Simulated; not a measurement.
# Zn2Sb2Sr, a composed functional: a self-consistent calculation at fixed positions

Program: an electronic-structure code (development build), plane waves with its own PAW datasets. The cell is a crystal's, with a point defect. It was generated, and needn't be a real material.

## Input

Lengths are in Å, energies in eV and positions fractional. Keys for the starting density, mixing and convergence are left out.

```yaml
crystal:
  lattice:
    - [2.279785, 3.951338, 0.00799]
    - [-2.253606, 3.936224, 0.008506]
    - [-0.000885, 0.016331, 7.768756]
  atoms:
    - { symbol: Zn, position: [0.330918, 0.310329, 0.635986] }
    - { symbol: Zn, position: [0.638261, 0.666698, 0.386857] }
    - { symbol: Sb, position: [0.015563, 0.968351, 0.983461] }
    - { symbol: Sb, position: [0.344166, 0.331866, 0.258953] }
    - { symbol: Sr, position: [0.728826, 0.645297, 0.756076] }
kpoints:
  mp_grid: { grid: [5, 5, 3], shift: [0.5, 0.0, 0.5] }
magnetization:
  spin_polarized: false
scf:
  occupations: { method: fermi_dirac, width: 0.0811 }
  lower_state_search: "off"
hamiltonian:
  pseudopotentials: { kind: paw }
  xc: { exchange: slater, correlation: pbe }
basis:
  ecutwfc: 420
```

## Result

- Free energy: -22380.9486 eV per cell, -4476.1897 eV per atom (its zero depends on the PAW datasets)
- Energy extrapolated to zero smearing: -22380.9176 eV per cell
- Valence electrons: 64
- k-points at the start of the run: 38
- Spin: not polarised

Electrons near each atom are the smooth valence density's integral over a sphere (radii in Å: Zn 1.40, Sb 1.40, Sr 1.40). The spheres may overlap, only waves up to 11 Å⁻¹ are summed, and the values aren't ionic charges.

| Atom | Electrons |
|---|---|
| Zn 1 | 11.16 |
| Zn 2 | 11.10 |
| Sb 3 | 13.00 |
| Sb 4 | 12.95 |
| Sr 5 | 8.24 |

Long-wave Fourier components of the smooth valence density, as its integral over the cell times exp(-iG·r), in electrons:

| h k l | d, Å | Re | Im |
|---|---|---|---|
| 0 0 1 | 7.769 | -2.74 | -2.39 |
| 1 1 0 | 3.944 | -7.61 | 4.79 |
| 1 0 0 | 3.942 | -6.85 | -5.03 |
| 0 1 0 | 3.919 | -6.67 | -3.03 |
| 0 0 2 | 3.884 | -5.95 | 3.96 |
| 1 1 1 | 3.522 | 17.7 | 1.53 |
| 1 0 1 | 3.518 | 14.5 | 5.98 |
| 1 0 -1 | 3.513 | 20.4 | -6.66 |
| 1 1 -1 | 3.511 | 14.3 | 2.92 |
| 0 1 1 | 3.502 | 13.8 | 5.15 |
| 0 1 -1 | 3.496 | 17.0 | -0.83 |
| 1 1 2 | 2.773 | 27.6 | -2.10 |
| 1 0 2 | 2.769 | 0.54 | 3.69 |
| 1 0 -2 | 2.764 | 25.2 | 3.89 |

This state isn't known to be the ground state.
